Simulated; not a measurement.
# GaTaO3NbF3, PBE: a self-consistent calculation at fixed positions

Program: an electronic-structure code (development build), plane waves with its own PAW datasets. The cell is a stack of two films. It was generated, and needn't be a real material.

## Input

Lengths are in Å, energies in eV and positions fractional. Keys for the starting density, mixing and convergence are left out.

```yaml
crystal:
  lattice:
    - [3.953955, 0.045181, 0.006455]
    - [0.045181, 3.910652, -0.010715]
    - [0.013207, -0.021923, 7.900144]
  atoms:
    - { symbol: Ga, position: [0.890546, 0.514583, 0.101919] }
    - { symbol: Ta, position: [0.394335, 0.001075, 0.349686] }
    - { symbol: O, position: [0.898902, 0.98516, 0.341441] }
    - { symbol: O, position: [0.371526, 0.502875, 0.343031] }
    - { symbol: O, position: [0.413174, 0.992568, 0.10712] }
    - { symbol: Nb, position: [0.461116, 0.289861, 0.844228] }
    - { symbol: F, position: [0.952556, 0.319192, 0.847953] }
    - { symbol: F, position: [0.460768, 0.795271, 0.849839] }
    - { symbol: F, position: [0.456746, 0.283859, 0.58913] }
kpoints:
  mp_grid: { grid: [5, 5, 3], shift: [0.5, 0.0, 0.5] }
magnetization:
  spin_polarized: false
scf:
  occupations: { method: fermi_dirac }
  lower_state_search: "off"
hamiltonian:
  pseudopotentials: { kind: paw }
  xc: pbe
basis:
  ecutwfc: 420
```

## Result

- Free energy: -22397.1857 eV per cell, -2488.5762 eV per atom (its zero depends on the PAW datasets)
- Energy extrapolated to zero smearing: -22397.1436 eV per cell
- Valence electrons: 78
- k-points at the start of the run: 38
- Spin: not polarised

Electrons near each atom are the smooth valence density's integral over a sphere (radii in Å: Ga 1.40, Ta 1.40, O 0.95, Nb 1.40, F 0.96). The spheres may overlap, only waves up to 11 Å⁻¹ are summed, and the values aren't ionic charges.

| Atom | Electrons |
|---|---|
| Ga 1 | 11.75 |
| Ta 2 | 11.88 |
| O 3 | 5.77 |
| O 4 | 5.80 |
| O 5 | 5.67 |
| Nb 6 | 11.92 |
| F 7 | 6.85 |
| F 8 | 6.83 |
| F 9 | 6.75 |

Long-wave Fourier components of the smooth valence density, as its integral over the cell times exp(-iG·r), in electrons:

| h k l | d, Å | Re | Im |
|---|---|---|---|
| 0 0 1 | 7.900 | 9.78 | -5.83 |
| 1 0 0 | 3.953 | -16.6 | -5.29 |
| 0 0 2 | 3.950 | -7.03 | 16.3 |
| 0 1 0 | 3.910 | -1.25 | -12.2 |
| 1 0 1 | 3.540 | 6.28 | -0.45 |
| 1 0 -1 | 3.530 | 6.32 | 13.4 |
| 0 1 -1 | 3.512 | -19.0 | 7.76 |
| 0 1 1 | 3.496 | 1.43 | -4.74 |
| 1 1 0 | 2.812 | -10.4 | -3.84 |
| 1 0 2 | 2.799 | 9.41 | -5.68 |
| 1 0 -2 | 2.789 | -4.59 | 10.3 |
| 0 1 -2 | 2.787 | -4.45 | -8.40 |
| 0 1 2 | 2.771 | -2.10 | 8.63 |
| 1 -1 0 | 2.748 | -8.61 | -8.04 |

This state isn't known to be the ground state.
